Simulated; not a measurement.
# ScGaNi2, PBEsol: a self-consistent calculation at fixed positions

Program: an electronic-structure code (development build), plane waves with its own PAW datasets. The cell is strained, with displaced atoms. It was generated, and needn't be a real material.

## Input

Lengths are in Å, energies in eV and positions fractional. Keys for the starting density, mixing and convergence are left out.

```yaml
crystal:
  lattice:
    - [-0.000433, 3.025756, 3.02878]
    - [3.02553, 0.002422, 3.025925]
    - [3.026582, 3.023953, 0.00137]
  atoms:
    - { symbol: Sc, position: [0.497425, 0.500428, 0.503145] }
    - { symbol: Ga, position: [0.993834, 0.007375, 0.986949] }
    - { symbol: Ni, position: [0.249791, 0.260011, 0.242353] }
    - { symbol: Ni, position: [0.742965, 0.743625, 0.763336] }
kpoints:
  mp_grid: { grid: [5, 5, 5], shift: [0.0, 0.5, 0.5] }
magnetization:
  spin_polarized: false
scf:
  occupations: { method: fermi_dirac }
  lower_state_search: "off"
hamiltonian:
  pseudopotentials: { kind: paw }
  xc: pbesol
basis:
  ecutwfc: 420
```

## Result

- Free energy: -17466.8863 eV per cell, -4366.7216 eV per atom (its zero depends on the PAW datasets)
- Energy extrapolated to zero smearing: -17466.8386 eV per cell
- Valence electrons: 60
- k-points at the start of the run: 63
- Spin: not polarised

Electrons near each atom are the smooth valence density's integral over a sphere (radii in Å: Sc 1.40, Ga 1.40, Ni 1.38). The spheres may overlap, only waves up to 11 Å⁻¹ are summed, and the values aren't ionic charges.

| Atom | Electrons |
|---|---|
| Sc 1 | 9.91 |
| Ga 2 | 12.31 |
| Ni 3 | 17.74 |
| Ni 4 | 17.74 |

Long-wave Fourier components of the smooth valence density, as the integral over the cell of the density times exp(-iG·r), in electrons:

| h k l | d, Å | Re | Im |
|---|---|---|---|
| 1 0 0 | 3.495 | 2.04 | 0.25 |
| 1 1 1 | 3.495 | 2.85 | 0.78 |
| 0 0 1 | 3.493 | 4.57 | 0.91 |
| 0 1 0 | 3.491 | 1.15 | -0.42 |
| 1 1 0 | 3.027 | -11.8 | -0.29 |
| 0 1 1 | 3.026 | -11.8 | 0.99 |
| 1 0 1 | 3.024 | -11.9 | 0.95 |
| 2 1 1 | 2.141 | 33.7 | 1.22 |
| 1 0 -1 | 2.141 | 33.6 | 0.74 |
| 1 2 1 | 2.139 | 33.7 | -0.23 |
| 1 1 2 | 2.139 | 33.6 | 0.48 |
| 1 -1 0 | 2.139 | 33.7 | 1.45 |
| 0 1 -1 | 2.138 | 33.5 | -0.71 |
| 2 1 0 | 1.826 | 4.70 | 0.16 |

This state isn't known to be the ground state. Spin polarisation was switched off, and a magnetic state may lie much lower.
